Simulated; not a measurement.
# Si4Tb2, r2SCAN +U: a self-consistent calculation at fixed positions

Program: an electronic-structure code (development build), plane waves with its own PAW datasets. The cell matches entry 4344492 of the Crystallography Open Database, at 0.983 times its volume per atom.

## Input

Lengths are in Å, energies in eV and positions fractional. Keys for the starting density, mixing and convergence are left out.

```yaml
crystal:
  lattice:
    - [3.81826331, 0.0, 0.0]
    - [-1.90913165, 3.30671546, 0.0]
    - [0.0, 0.0, 8.23313025]
  atoms:
    - { symbol: Si, position: [0.3333, 0.6667, 0.25] }
    - { symbol: Si, position: [0.3333, 0.6667, 0.75] }
    - { symbol: Si, position: [0.6666, 0.3333, 0.25] }
    - { symbol: Si, position: [0.6666, 0.3333, 0.75] }
    - { symbol: Tb, position: [0.0, 0.0, 0.0], spin: 6.0 }
    - { symbol: Tb, position: [0.0, 0.0, 0.5], spin: -6.0 }
kpoints:
  mp_grid: { grid: [5, 5, 3], shift: [0.0, 0.0, 0.5] }
magnetization:
  spin_polarized: true
scf:
  occupations: { method: fermi_dirac }
hamiltonian:
  pseudopotentials: { kind: paw }
  xc: r2scan
  hubbard:
    projectors: all-electron-ortho-atomic
    sites: [{ species: Tb, l: f, u_eff: 2.66 }]
basis:
  ecutwfc: 500
```

## Result

- Free energy: -22472.7602 eV per cell, -3745.4600 eV per atom (its zero depends on the PAW datasets)
- Energy extrapolated to zero smearing: -22472.7298 eV per cell
- Valence electrons: 54
- k-points at the start of the run: 38 (the crystal's symmetry wasn't imposed)
- Spin: collinear
- Total spin moment of the cell: about 0.0 μB

Electrons near each atom are the smooth valence density's integral over a sphere (radii in Å: Si 1.40, Tb 1.40). The spheres may overlap, only waves up to 11 Å⁻¹ are summed, and the values aren't ionic charges. The spin moments are the program's own, from other spheres that don't overlap.

| Atom | Electrons | Spin moment, μB |
|---|---|---|
| Si 1 | 4.01 | 0.00 |
| Si 2 | 4.01 | 0.00 |
| Si 3 | 4.01 | 0.00 |
| Si 4 | 4.01 | 0.00 |
| Tb 5 | 16.85 | 6.12 |
| Tb 6 | 16.85 | -6.12 |

Long-wave Fourier components of the smooth valence density, as its integral over the cell times exp(-iG·r), in electrons:

| h k l | d, Å | Re | Im |
|---|---|---|---|
| 0 0 2 | 4.117 | 19.9 | 0.00 |
| 0 1 0 | 3.307 | 21.8 | 0.00 |
| 1 0 0 | 3.307 | 21.8 | 0.00 |
| 1 -1 0 | 3.307 | 21.8 | 0.00 |
| 0 1 2 | 2.578 | 21.4 | 0.00 |
| 0 1 -2 | 2.578 | 21.4 | 0.00 |
| 1 0 2 | 2.578 | 21.4 | 0.00 |
| 1 0 -2 | 2.578 | 21.4 | 0.00 |
| 1 -1 2 | 2.578 | 21.4 | 0.00 |
| 1 -1 -2 | 2.578 | 21.4 | 0.00 |
| 0 0 4 | 2.058 | 15.9 | 0.00 |
| 1 1 0 | 1.909 | 13.9 | 0.00 |
| 1 -2 0 | 1.909 | 13.9 | 0.00 |
| 2 -1 0 | 1.909 | 13.9 | 0.00 |

This state isn't known to be the ground state. An open f shell has many self-consistent states, and a run often ends in a higher one.
